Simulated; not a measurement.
# Sc2Pd2Si2, RPBE: a self-consistent calculation at fixed positions

Program: an electronic-structure code (development build), plane waves with its own PAW datasets. The cell is a known structure type with other elements put in, at an estimated volume. It was generated, and needn't be a real material.

## Input

Lengths are in Å, energies in eV and positions fractional. Keys for the starting density, mixing and convergence are left out.

```yaml
crystal:
  lattice:
    - [4.149051, 0.0, 0.0]
    - [-2.074526, 3.593185, 0.0]
    - [0.0, 0.0, 6.701328]
  atoms:
    - { symbol: Sc, position: [0.0, 0.0, 0.5] }
    - { symbol: Pd, position: [0.6667, 0.3333, 0.2158] }
    - { symbol: Pd, position: [0.6666, 0.3333, 0.7842] }
    - { symbol: Sc, position: [0.0, 0.0, 0.0] }
    - { symbol: Si, position: [0.3333, 0.6667, 0.297] }
    - { symbol: Si, position: [0.3334, 0.6667, 0.703] }
kpoints:
  mp_grid: { grid: [5, 5, 3], shift: [0.0, 0.0, 0.5] }
magnetization:
  spin_polarized: false
scf:
  occupations: { method: fermi_dirac }
  lower_state_search: "off"
hamiltonian:
  pseudopotentials: { kind: paw }
  xc: rpbe
basis:
  ecutwfc: 420
```

## Result

- Free energy: -19524.4347 eV per cell, -3254.0724 eV per atom (its zero depends on the PAW datasets)
- Energy extrapolated to zero smearing: -19524.3716 eV per cell
- Valence electrons: 66
- k-points at the start of the run: 24
- Spin: not polarised

Electrons near each atom are the smooth valence density's integral over a sphere (radii in Å: Sc 1.40, Pd 1.40, Si 1.40). The spheres may overlap, only waves up to 11 Å⁻¹ are summed, and the values aren't ionic charges.

| Atom | Electrons |
|---|---|
| Sc 1 | 9.66 |
| Pd 2 | 17.57 |
| Pd 3 | 17.57 |
| Sc 4 | 9.57 |
| Si 5 | 3.61 |
| Si 6 | 3.61 |

Long-wave Fourier components of the smooth valence density, as the integral over the cell of the density times exp(-iG·r), in electrons:

| h k l | d, Å | Re | Im |
|---|---|---|---|
| 0 0 1 | 6.701 | 5.13 | 0.00 |
| 0 1 0 | 3.593 | -0.35 | -20.0 |
| 1 0 0 | 3.593 | -0.35 | 20.0 |
| 1 -1 0 | 3.593 | -0.35 | -20.0 |
| 0 0 2 | 3.351 | -11.6 | 0.00 |
| 0 1 1 | 3.167 | -2.23 | -5.13 |
| 0 1 -1 | 3.167 | -2.23 | -5.13 |
| 1 0 1 | 3.167 | -2.23 | 5.12 |
| 1 0 -1 | 3.167 | -2.23 | 5.14 |
| 1 -1 1 | 3.167 | -2.23 | -5.12 |
| 1 -1 -1 | 3.167 | -2.23 | -5.14 |
| 0 1 2 | 2.450 | 19.5 | 14.4 |
| 0 1 -2 | 2.450 | 19.5 | 14.4 |
| 1 0 2 | 2.450 | 19.5 | -14.4 |

This state isn't known to be the ground state.
